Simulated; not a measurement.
# GaO4H4, PBE: a self-consistent calculation at fixed positions

Program: an electronic-structure code (development build), plane waves with its own PAW datasets. The system is an isolated atom, molecule or cluster in a periodic box.

## Input

Lengths are in Å, energies in eV and positions fractional. Keys for the starting density, mixing and convergence are left out.

```yaml
crystal:
  lattice:
    - [12.218112, 0.0, 0.0]
    - [0.0, 11.054819, 0.0]
    - [0.0, 0.0, 12.35167]
  atoms:
    - { symbol: Ga, position: [0.465417768, 0.464611775, 0.530175032] }
    - { symbol: O, position: [0.586352184, 0.380573176, 0.553211809] }
    - { symbol: H, position: [0.655661396, 0.415878207, 0.521907325] }
    - { symbol: O, position: [0.44154188, 0.385693011, 0.40163585] }
    - { symbol: H, position: [0.467908901, 0.430548917, 0.340615279] }
    - { symbol: O, position: [0.344338604, 0.555309377, 0.508738572] }
    - { symbol: H, position: [0.353187788, 0.619426824, 0.470716997] }
    - { symbol: O, position: [0.485398826, 0.540405415, 0.659384721] }
    - { symbol: H, position: [0.528650244, 0.618550215, 0.648499941] }
kpoints:
  mp_grid: { grid: [1, 1, 1], shift: [0.0, 0.0, 0.0] }
magnetization:
  spin_polarized: false
scf:
  occupations: { method: fermi_dirac }
  lower_state_search: "off"
hamiltonian:
  pseudopotentials: { kind: paw }
  xc: pbe
basis:
  ecutwfc: 420
```

## Result

- Free energy: -6111.8188 eV per cell, -679.0910 eV per atom (its zero depends on the PAW datasets)
- Energy extrapolated to zero smearing: -6111.7422 eV per cell
- Valence electrons: 41
- k-points at the start of the run: 1
- Spin: not polarised

Electrons near each atom are the smooth valence density's integral over a sphere (radii in Å: Ga 1.40, O 0.95, H 0.66). The spheres may overlap, only waves up to 11 Å⁻¹ are summed, and the values aren't ionic charges.

| Atom | Electrons |
|---|---|
| Ga 1 | 13.64 |
| O 2 | 5.78 |
| H 3 | 0.94 |
| O 4 | 5.79 |
| H 5 | 1.07 |
| O 6 | 5.92 |
| H 7 | 1.39 |
| O 8 | 5.73 |
| H 9 | 0.92 |

Long-wave Fourier components of the smooth valence density, as its integral over the cell times exp(-iG·r), in electrons:

| h k l | d, Å | Re | Im |
|---|---|---|---|
| 0 0 1 | 12.352 | -34.7 | 6.23 |
| 1 0 0 | 12.218 | -35.0 | -7.38 |
| 0 1 0 | 11.055 | -35.2 | -6.99 |
| 1 0 1 | 8.686 | 27.6 | 0.82 |
| 1 0 -1 | 8.686 | 30.7 | 12.5 |
| 0 1 1 | 8.237 | 27.4 | 0.46 |
| 0 1 -1 | 8.237 | 32.3 | 12.7 |
| 1 1 0 | 8.197 | 32.7 | 14.0 |
| 1 -1 0 | 8.197 | 27.5 | 0.20 |
| 1 1 1 | 6.830 | -24.5 | -5.58 |
| 1 1 -1 | 6.830 | -31.1 | -20.4 |
| 1 -1 1 | 6.830 | -23.9 | 4.21 |
| 1 -1 -1 | 6.830 | -20.8 | -3.97 |
| 0 0 2 | 6.176 | 21.1 | -8.06 |

This state isn't known to be the ground state.
